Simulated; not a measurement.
# Co2C2N6, a composed functional: a self-consistent calculation at fixed positions

Program: an electronic-structure code (development build), plane waves with its own PAW datasets. The cell is a known structure type with other elements put in, at an estimated volume. It was generated, and needn't be a real material.

## Input

Lengths are in Å, energies in eV and positions fractional. Keys for the starting density, mixing and convergence are left out.

```yaml
crystal:
  lattice:
    - [4.755828, 0.0, 0.0]
    - [-2.377914, 4.118671, 0.0]
    - [0.0, -2.745777, 5.088271]
  atoms:
    - { symbol: Co, position: [0.0, 0.0, 0.0] }
    - { symbol: Co, position: [0.5, 0.0, 0.5] }
    - { symbol: C, position: [0.25, 0.5, 0.75] }
    - { symbol: C, position: [0.75, 0.5, 0.25] }
    - { symbol: "N", position: [0.9734, 0.2234, 0.75] }
    - { symbol: "N", position: [0.5266, 0.5, 0.75] }
    - { symbol: "N", position: [0.25, 0.7766, 0.75] }
    - { symbol: "N", position: [0.0266, 0.7766, 0.25] }
    - { symbol: "N", position: [0.4734, 0.5, 0.25] }
    - { symbol: "N", position: [0.75, 0.2234, 0.25] }
kpoints:
  mp_grid: { grid: [3, 3, 2], shift: [0, 0, 0] }
magnetization:
  spin_polarized: false
scf:
  occupations: { method: fermi_dirac }
hamiltonian:
  pseudopotentials: { kind: paw }
  xc:
    exchange: pbe
    correlation: pbe
    exx: { coeff: 0.196, omega: 0.269 }
basis:
  ecutwfc: 420
```

## Result

The hybrid ran on the mesh above. Its free energy and density were then corrected to a 5×5×4 mesh, by adding the change that a PBE run showed between the two meshes.

- Free energy: -13043.1864 eV per cell, -1304.3186 eV per atom (its zero depends on the PAW datasets)
- Valence electrons: 72
- k-points at the start of the run: 8
- Spin: not polarised

Electrons near each atom are the smooth valence density's integral over a sphere (radii in Å: Co 1.39, C 1.06, N 1.02). The spheres may overlap, only waves up to 11 Å⁻¹ are summed, and the values aren't ionic charges.

| Atom | Electrons |
|---|---|
| Co 1 | 16.51 |
| Co 2 | 16.51 |
| C 3 | 5.54 |
| C 4 | 5.54 |
| N 5 | 5.04 |
| N 6 | 5.04 |
| N 7 | 5.04 |
| N 8 | 5.04 |
| N 9 | 5.04 |
| N 10 | 5.04 |

Long-wave Fourier components of the smooth valence density, as its integral over the cell times exp(-iG·r), in electrons:

| h k l | d, Å | Re | Im |
|---|---|---|---|
| 0 1 0 | 3.625 | 17.0 | 0.00 |
| 1 0 -1 | 3.625 | 17.0 | 0.00 |
| 1 -1 1 | 3.625 | 17.0 | 0.00 |
| 0 1 -2 | 2.799 | 32.0 | 0.00 |
| 1 0 1 | 2.799 | 32.0 | 0.00 |
| 1 -1 -1 | 2.799 | 32.0 | 0.00 |
| 0 0 2 | 2.544 | 2.06 | 0.00 |
| 1 1 -1 | 2.378 | 18.2 | 0.00 |
| 1 -2 1 | 2.378 | 18.2 | 0.00 |
| 2 -1 0 | 2.378 | 18.2 | 0.00 |
| 1 1 0 | 2.154 | 10.6 | 0.00 |
| 1 -2 0 | 2.154 | -10.6 | 0.00 |
| 1 1 -2 | 2.154 | -10.5 | 0.00 |
| 1 -2 2 | 2.154 | 10.5 | 0.00 |

This state isn't known to be the ground state.
